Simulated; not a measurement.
# CeTi2Ru3, PBE: a self-consistent calculation at fixed positions

Program: an electronic-structure code (development build), plane waves with its own PAW datasets. The cell is a known structure type with other elements put in, at an estimated volume. It was generated, and needn't be a real material.

## Input

Lengths are in Å, energies in eV and positions fractional. Keys for the starting density, mixing and convergence are left out.

```yaml
crystal:
  lattice:
    - [2.955029, 5.118255, 0.0]
    - [-2.955029, 5.118255, 0.0]
    - [0.0, 0.0, 3.262101]
  atoms:
    - { symbol: Ce, position: [0.0, 0.0, 0.0] }
    - { symbol: Ti, position: [0.3333, 0.3334, 0.0] }
    - { symbol: Ti, position: [0.6666, 0.6667, 0.0] }
    - { symbol: Ru, position: [0.5, 0.5, 0.5] }
    - { symbol: Ru, position: [0.5, 0.0, 0.5] }
    - { symbol: Ru, position: [0.0, 0.5, 0.5] }
kpoints:
  mp_grid: { grid: [4, 4, 6], shift: [0.0, 0.0, 0.0] }
magnetization:
  spin_polarized: false
scf:
  occupations: { method: cold, width: 0.0267 }
  lower_state_search: "off"
hamiltonian:
  pseudopotentials: { kind: paw }
  xc: pbe
basis:
  ecutwfc: 420
```

## Result

- Free energy: -29211.5683 eV per cell, -4868.5947 eV per atom (its zero depends on the PAW datasets)
- Energy extrapolated to zero smearing: -29211.5686 eV per cell
- Valence electrons: 84
- k-points at the start of the run: 28
- Spin: not polarised

Electrons near each atom are the smooth valence density's integral over a sphere (radii in Å: Ce 1.40, Ti 1.40, Ru 1.40). The spheres may overlap, only waves up to 11 Å⁻¹ are summed, and the values aren't ionic charges.

| Atom | Electrons |
|---|---|
| Ce 1 | 9.33 |
| Ti 2 | 12.01 |
| Ti 3 | 12.01 |
| Ru 4 | 15.56 |
| Ru 5 | 15.56 |
| Ru 6 | 15.56 |

Long-wave Fourier components of the smooth valence density, as its integral over the cell times exp(-iG·r), in electrons:

| h k l | d, Å | Re | Im |
|---|---|---|---|
| 0 1 0 | 5.118 | -14.9 | 0.00 |
| 1 0 0 | 5.118 | -14.9 | 0.00 |
| 1 1 0 | 5.118 | -14.9 | 0.00 |
| 0 0 1 | 3.262 | -10.4 | 0.00 |
| 1 -1 0 | 2.955 | 9.27 | 0.01 |
| 1 2 0 | 2.955 | 9.27 | 0.00 |
| 2 1 0 | 2.955 | 9.27 | 0.00 |
| 0 1 1 | 2.751 | 5.92 | 0.00 |
| 0 1 -1 | 2.751 | 5.92 | 0.00 |
| 1 0 1 | 2.751 | 5.92 | 0.00 |
| 1 0 -1 | 2.751 | 5.92 | 0.00 |
| 1 1 1 | 2.751 | 5.93 | 0.00 |
| 1 1 -1 | 2.751 | 5.93 | 0.00 |
| 0 2 0 | 2.559 | 21.4 | 0.00 |

This state isn't known to be the ground state.
